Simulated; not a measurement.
# Cu2Bi2Ba2, PBE: a self-consistent calculation at fixed positions

Program: an electronic-structure code (development build), plane waves with its own PAW datasets. The cell is strained, with displaced atoms. It was generated, and needn't be a real material.

## Input

Lengths are in Å, energies in eV and positions fractional. Keys for the starting density, mixing and convergence are left out.

```yaml
crystal:
  lattice:
    - [4.676958, -0.005369, -0.002947]
    - [-2.343128, 4.05552, 0.005155]
    - [-0.005885, 0.008489, 9.329937]
  atoms:
    - { symbol: Cu, position: [0.390959, 0.688891, 0.756446] }
    - { symbol: Cu, position: [0.723514, 0.337441, 0.236531] }
    - { symbol: Bi, position: [0.247311, 0.561303, 0.228351] }
    - { symbol: Bi, position: [0.666368, 0.376229, 0.778053] }
    - { symbol: Ba, position: [0.995511, 0.966883, 0.037307] }
    - { symbol: Ba, position: [0.914859, 0.959423, 0.473018] }
kpoints:
  mp_grid: { grid: [5, 5, 2], shift: [0.5, 0.0, 0.5] }
magnetization:
  spin_polarized: false
scf:
  occupations: { method: fermi_dirac }
  lower_state_search: "off"
hamiltonian:
  pseudopotentials: { kind: paw }
  xc: pbe
basis:
  ecutwfc: 420
```

## Result

- Free energy: -49942.9150 eV per cell, -8323.8192 eV per atom (its zero depends on the PAW datasets)
- Energy extrapolated to zero smearing: -49942.8864 eV per cell
- Valence electrons: 88
- k-points at the start of the run: 25
- Spin: not polarised

Electrons near each atom are the smooth valence density's integral over a sphere (radii in Å: Cu 1.40, Bi 1.40, Ba 1.40). The spheres may overlap, only waves up to 11 Å⁻¹ are summed, and the values aren't ionic charges.

| Atom | Electrons |
|---|---|
| Cu 1 | 18.45 |
| Cu 2 | 18.88 |
| Bi 3 | 13.35 |
| Bi 4 | 12.99 |
| Ba 5 | 7.47 |
| Ba 6 | 7.36 |

Long-wave Fourier components of the smooth valence density, as the integral over the cell of the density times exp(-iG·r), in electrons:

| h k l | d, Å | Re | Im |
|---|---|---|---|
| 0 0 1 | 9.330 | 6.57 | -3.47 |
| 0 0 2 | 4.665 | -43.8 | -1.37 |
| 1 -1 0 | 4.055 | -13.5 | 4.93 |
| 0 1 0 | 4.053 | -21.3 | 0.27 |
| 1 0 0 | 4.047 | -10.5 | 7.16 |
| 1 -1 -1 | 3.722 | 5.21 | -9.60 |
| 0 1 1 | 3.720 | -20.7 | 1.10 |
| 1 -1 1 | 3.716 | -9.37 | 3.94 |
| 0 1 -1 | 3.715 | 14.0 | -4.03 |
| 1 0 -1 | 3.713 | -9.02 | 15.2 |
| 1 0 1 | 3.712 | 7.17 | -17.6 |
| 0 0 3 | 3.110 | -13.2 | -4.02 |
| 1 -1 -2 | 3.063 | 25.2 | -5.25 |
| 0 1 2 | 3.062 | 31.5 | 3.09 |

This state isn't known to be the ground state.
